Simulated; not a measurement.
# YbGe2Al2, PBE with spin-orbit coupling: a self-consistent calculation at fixed positions

Program: an electronic-structure code (development build), plane waves with its own PAW datasets. The cell matches entry 1519095 of the Crystallography Open Database, at 1.040 times its volume per atom.

## Input

Lengths are in Å, energies in eV and positions fractional. Keys for the starting density, mixing and convergence are left out.

```yaml
crystal:
  lattice:
    - [4.23430264, 0.0, 0.0]
    - [-2.11715132, 3.66701349, 0.0]
    - [0.0, 0.0, 7.16254734]
  atoms:
    - { symbol: Yb, position: [0.0, 0.0, 0.0], spin: 1, spin_axis: [0.0, 0.0, 1.0] }
    - { symbol: Ge, position: [0.33333, 0.66667, 0.2585] }
    - { symbol: Ge, position: [0.66667, 0.33333, 0.7415] }
    - { symbol: Al, position: [0.33333, 0.66667, 0.6323] }
    - { symbol: Al, position: [0.66667, 0.33333, 0.3677] }
kpoints:
  mp_grid: { grid: [5, 5, 3], shift: [0.0, 0.0, 0.5] }
magnetization:
  noncollinear: true
  spin_orbit: true
scf:
  occupations: { method: fermi_dirac }
hamiltonian:
  pseudopotentials: { kind: paw_fr }
  xc: pbe
basis:
  ecutwfc: 420
```

## Result

- Free energy: -23478.1269 eV per cell, -4695.6254 eV per atom (its zero depends on the PAW datasets)
- Energy extrapolated to zero smearing: -23478.0598 eV per cell
- Valence electrons: 58
- k-points at the start of the run: 12
- Spin: spinor wavefunctions, with every site's spin moment under 0.01 μB

Electrons near each atom are the smooth valence density's integral over a sphere (radii in Å: Yb 1.40, Ge 1.40, Al 1.40). The spheres may overlap, only waves up to 11 Å⁻¹ are summed, and the values aren't ionic charges.

| Atom | Electrons |
|---|---|
| Yb 1 | 21.98 |
| Ge 2 | 13.18 |
| Ge 3 | 13.18 |
| Al 4 | 2.06 |
| Al 5 | 2.06 |

Long-wave Fourier components of the smooth valence density, as its integral over the cell times exp(-iG·r), in electrons:

| h k l | d, Å | Re | Im |
|---|---|---|---|
| 0 0 1 | 7.162 | 17.6 | 0.00 |
| 0 1 0 | 3.667 | 6.45 | 0.00 |
| 1 0 0 | 3.667 | 6.45 | 0.00 |
| 1 -1 0 | 3.667 | 6.45 | 0.00 |
| 0 0 2 | 3.581 | -3.45 | 0.00 |
| 0 1 1 | 3.264 | 34.9 | 0.00 |
| 0 1 -1 | 3.264 | 1.38 | 0.00 |
| 1 0 1 | 3.264 | 1.38 | 0.00 |
| 1 0 -1 | 3.264 | 34.9 | 0.00 |
| 1 -1 1 | 3.264 | 34.9 | 0.00 |
| 1 -1 -1 | 3.264 | 1.38 | 0.00 |
| 0 1 2 | 2.562 | 22.2 | 0.00 |
| 0 1 -2 | 2.562 | 24.9 | 0.00 |
| 1 0 2 | 2.562 | 24.9 | 0.00 |

This state isn't known to be the ground state.
